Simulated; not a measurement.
# Li4Te2O6, PBE: a self-consistent calculation at fixed positions

Program: an electronic-structure code (development build), plane waves with its own PAW datasets. The cell matches entry 1537117 of the Crystallography Open Database, at 1.029 times its volume per atom.

## Input

Lengths are in Å, energies in eV and positions fractional. Keys for the starting density, mixing and convergence are left out.

```yaml
crystal:
  lattice:
    - [5.108842, 0.0, 0.0]
    - [2.554421, -4.826139, 0.0]
    - [1.327693, 0.0, -13.788663]
  atoms:
    - { symbol: Li, position: [0.9587, 0.6794, 0.0651] }
    - { symbol: Li, position: [0.3619, 0.6794, 0.9349] }
    - { symbol: Li, position: [0.0413, 0.3206, 0.9349] }
    - { symbol: Li, position: [0.6381, 0.3206, 0.0651] }
    - { symbol: Te, position: [0.2604, 0.0, 0.1604] }
    - { symbol: Te, position: [0.7396, 0.0, 0.8396] }
    - { symbol: O, position: [0.3334, 0.7004, 0.0815] }
    - { symbol: O, position: [0.9662, 0.7004, 0.9185] }
    - { symbol: O, position: [0.6666, 0.2996, 0.9185] }
    - { symbol: O, position: [0.0338, 0.2996, 0.0815] }
    - { symbol: O, position: [0.6414, 0.0, 0.136] }
    - { symbol: O, position: [0.3586, 0.0, 0.864] }
kpoints:
  mp_grid: { grid: [4, 4, 2], shift: [0.0, 0.5, 0.5] }
magnetization:
  spin_polarized: false
scf:
  occupations: { method: fermi_dirac }
  lower_state_search: "off"
hamiltonian:
  pseudopotentials: { kind: paw }
  xc: pbe
basis:
  ecutwfc: 420
```

## Result

- Free energy: -18188.1947 eV per cell, -1515.6829 eV per atom (its zero depends on the PAW datasets)
- Energy extrapolated to zero smearing: -18188.1947 eV per cell
- Valence electrons: 80
- k-points at the start of the run: 10
- Spin: not polarised

Electrons near each atom are the smooth valence density's integral over a sphere (radii in Å: Li 1.40, Te 1.40, O 0.95). The spheres may overlap, only waves up to 11 Å⁻¹ are summed, and the values aren't ionic charges.

| Atom | Electrons |
|---|---|
| Li 1 | 3.54 |
| Li 2 | 3.54 |
| Li 3 | 3.54 |
| Li 4 | 3.54 |
| Te 5 | 14.66 |
| Te 6 | 14.66 |
| O 7 | 5.75 |
| O 8 | 5.75 |
| O 9 | 5.75 |
| O 10 | 5.75 |
| O 11 | 5.66 |
| O 12 | 5.66 |

Long-wave Fourier components of the smooth valence density, as its integral over the cell times exp(-iG·r), in electrons:

| h k l | d, Å | Re | Im |
|---|---|---|---|
| 0 0 1 | 13.789 | 55.7 | 0.00 |
| 0 0 2 | 6.894 | 5.52 | 0.00 |
| 0 1 0 | 4.826 | 25.1 | 0.00 |
| 0 0 3 | 4.596 | -29.3 | 0.00 |
| 0 1 1 | 4.555 | 10.6 | 0.00 |
| 0 1 -1 | 4.555 | 10.6 | 0.00 |
| 1 0 0 | 4.499 | -1.76 | 0.00 |
| 1 1 0 | 4.499 | -1.76 | 0.00 |
| 1 0 1 | 4.388 | -16.9 | 0.00 |
| 1 1 1 | 4.388 | -16.9 | 0.00 |
| 1 0 -1 | 4.174 | 17.5 | 0.00 |
| 1 1 -1 | 4.174 | 17.5 | 0.00 |
| 0 1 2 | 3.954 | -17.0 | 0.00 |
| 0 1 -2 | 3.954 | -17.0 | 0.00 |

This state isn't known to be the ground state.
